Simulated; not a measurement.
# Au5Si4, CAM-B3LYP: a self-consistent calculation at fixed positions

Program: an electronic-structure code (development build), plane waves with its own PAW datasets. The system is an isolated atom, molecule or cluster in a periodic box.

## Input

Lengths are in Å, energies in eV and positions fractional. Keys for the starting density, mixing and convergence are left out.

```yaml
crystal:
  lattice:
    - [12.910245, 0.0, 0.0]
    - [0.0, 12.910245, 0.0]
    - [0.0, 0.0, 12.910245]
  atoms:
    - { symbol: Au, position: [0.338301746, 0.338301746, 0.5] }
    - { symbol: Si, position: [0.5, 0.338301746, 0.415988774] }
    - { symbol: Au, position: [0.661698254, 0.338301746, 0.5] }
    - { symbol: Au, position: [0.338301746, 0.661698254, 0.5] }
    - { symbol: Au, position: [0.5, 0.5, 0.5] }
    - { symbol: Si, position: [0.338301746, 0.5, 0.584011226] }
    - { symbol: Si, position: [0.5, 0.661698254, 0.415988774] }
    - { symbol: Au, position: [0.661698254, 0.661698254, 0.5] }
    - { symbol: Si, position: [0.661698254, 0.5, 0.584011226] }
kpoints:
  mp_grid: { grid: [1, 1, 1], shift: [0, 0, 0] }
magnetization:
  spin_polarized: true
scf:
  occupations: { method: fermi_dirac }
hamiltonian:
  pseudopotentials: { kind: paw }
  xc: cam_b3lyp
basis:
  ecutwfc: 420
```

## Result

- Free energy: -68453.6129 eV per cell, -7605.9570 eV per atom (its zero depends on the PAW datasets)
- Energy extrapolated to zero smearing: -68453.6129 eV per cell
- Valence electrons: 111
- k-points at the start of the run: 1
- Spin: collinear
- Total spin moment of the cell: about 1.0 μB

Electrons near each atom are the smooth valence density's integral over a sphere (radii in Å: Au 1.40, Si 1.40). The spheres may overlap, only waves up to 11 Å⁻¹ are summed, and the values aren't ionic charges. The spin moments are the program's own, from other spheres that don't overlap.

| Atom | Electrons | Spin moment, μB |
|---|---|---|
| Au 1 | 17.93 | 0.03 |
| Si 2 | 3.41 | 0.08 |
| Au 3 | 17.93 | 0.03 |
| Au 4 | 17.93 | 0.03 |
| Au 5 | 18.32 | 0.02 |
| Si 6 | 3.38 | -0.01 |
| Si 7 | 3.41 | 0.08 |
| Au 8 | 17.93 | 0.03 |
| Si 9 | 3.38 | -0.01 |

Long-wave Fourier components of the smooth valence density, as its integral over the cell times exp(-iG·r), in electrons:

| h k l | d, Å | Re | Im |
|---|---|---|---|
| 0 0 1 | 12.910 | -105 | -0.03 |
| 0 1 0 | 12.910 | -68.7 | 0.00 |
| 1 0 0 | 12.910 | -68.7 | 0.00 |
| 0 1 1 | 9.129 | 64.7 | -1.65 |
| 0 1 -1 | 9.129 | 64.7 | 1.65 |
| 1 0 1 | 9.129 | 64.8 | 1.66 |
| 1 0 -1 | 9.129 | 64.8 | -1.66 |
| 1 1 0 | 9.129 | 45.1 | 0.00 |
| 1 -1 0 | 9.129 | 45.1 | 0.00 |
| 1 1 1 | 7.454 | -42.6 | 0.01 |
| 1 1 -1 | 7.454 | -42.6 | -0.01 |
| 1 -1 1 | 7.454 | -42.6 | 0.01 |
| 1 -1 -1 | 7.454 | -42.6 | -0.01 |
| 0 0 2 | 6.455 | 90.3 | 0.06 |

This state isn't known to be the ground state.
